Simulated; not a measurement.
# Si2Li6Ga, a composed functional: a self-consistent calculation at fixed positions

Program: an electronic-structure code (development build), plane waves with its own PAW datasets. The cell is a known structure type with other elements put in, at an estimated volume. It was generated, and needn't be a real material.

## Input

Lengths are in Å, energies in eV and positions fractional. Keys for the starting density, mixing and convergence are left out.

```yaml
crystal:
  lattice:
    - [3.361831, 5.82286, 0.0]
    - [-3.361831, 5.82286, 0.0]
    - [0.0, 0.0, 3.299512]
  atoms:
    - { symbol: Si, position: [0.3333, 0.3334, 0.5] }
    - { symbol: Si, position: [0.6667, 0.6666, 0.5] }
    - { symbol: Li, position: [0.5996, 0.4004, 0.0] }
    - { symbol: Li, position: [0.4004, 0.0, 0.0] }
    - { symbol: Li, position: [0.0, 0.5996, 0.0] }
    - { symbol: Li, position: [0.2418, 0.7582, 0.5] }
    - { symbol: Li, position: [0.7582, 0.0, 0.5] }
    - { symbol: Li, position: [0.0, 0.2418, 0.5] }
    - { symbol: Ga, position: [0.0, 0.0, 0.0] }
kpoints:
  mp_grid: { grid: [2, 2, 4], shift: [0, 0, 0] }
magnetization:
  spin_polarized: false
scf:
  occupations: { method: fermi_dirac, width: 0.111 }
hamiltonian:
  pseudopotentials: { kind: paw }
  xc: { exchange: pbe, correlation: pbe, exx: { coeff: 0.409 } }
basis:
  ecutwfc: 420
```

## Result

The hybrid ran on the mesh above. Its free energy and density were then corrected to a 3×3×6 mesh, by adding the change that a PBE run showed between the two meshes.

- Free energy: -6285.1357 eV per cell, -698.3484 eV per atom (its zero depends on the PAW datasets)
- Valence electrons: 39
- k-points at the start of the run: 9
- Spin: not polarised

Electrons near each atom are the smooth valence density's integral over a sphere (radii in Å: Si 1.40, Li 1.40, Ga 1.40). The spheres may overlap, only waves up to 11 Å⁻¹ are summed, and the values aren't ionic charges.

| Atom | Electrons |
|---|---|
| Si 1 | 2.99 |
| Si 2 | 2.99 |
| Li 3 | 2.93 |
| Li 4 | 2.93 |
| Li 5 | 2.93 |
| Li 6 | 3.10 |
| Li 7 | 3.10 |
| Li 8 | 3.10 |
| Ga 9 | 12.07 |

Long-wave Fourier components of the smooth valence density, as its integral over the cell times exp(-iG·r), in electrons:

| h k l | d, Å | Re | Im |
|---|---|---|---|
| 0 1 0 | 5.823 | 9.93 | 0.00 |
| 1 0 0 | 5.823 | 9.92 | -0.01 |
| 1 1 0 | 5.823 | 9.92 | -0.01 |
| 1 2 0 | 3.362 | 7.94 | -0.44 |
| 1 -1 0 | 3.362 | 7.94 | -0.44 |
| 2 1 0 | 3.362 | 7.88 | 0.45 |
| 0 0 1 | 3.300 | 6.74 | 0.00 |
| 0 2 0 | 2.911 | 9.25 | 0.00 |
| 2 0 0 | 2.911 | 9.19 | -0.01 |
| 2 2 0 | 2.911 | 9.19 | -0.01 |
| 0 1 1 | 2.871 | 6.55 | 0.00 |
| 0 1 -1 | 2.871 | 6.55 | 0.00 |
| 1 0 1 | 2.871 | 6.54 | 0.01 |
| 1 0 -1 | 2.871 | 6.54 | 0.01 |

This state isn't known to be the ground state.
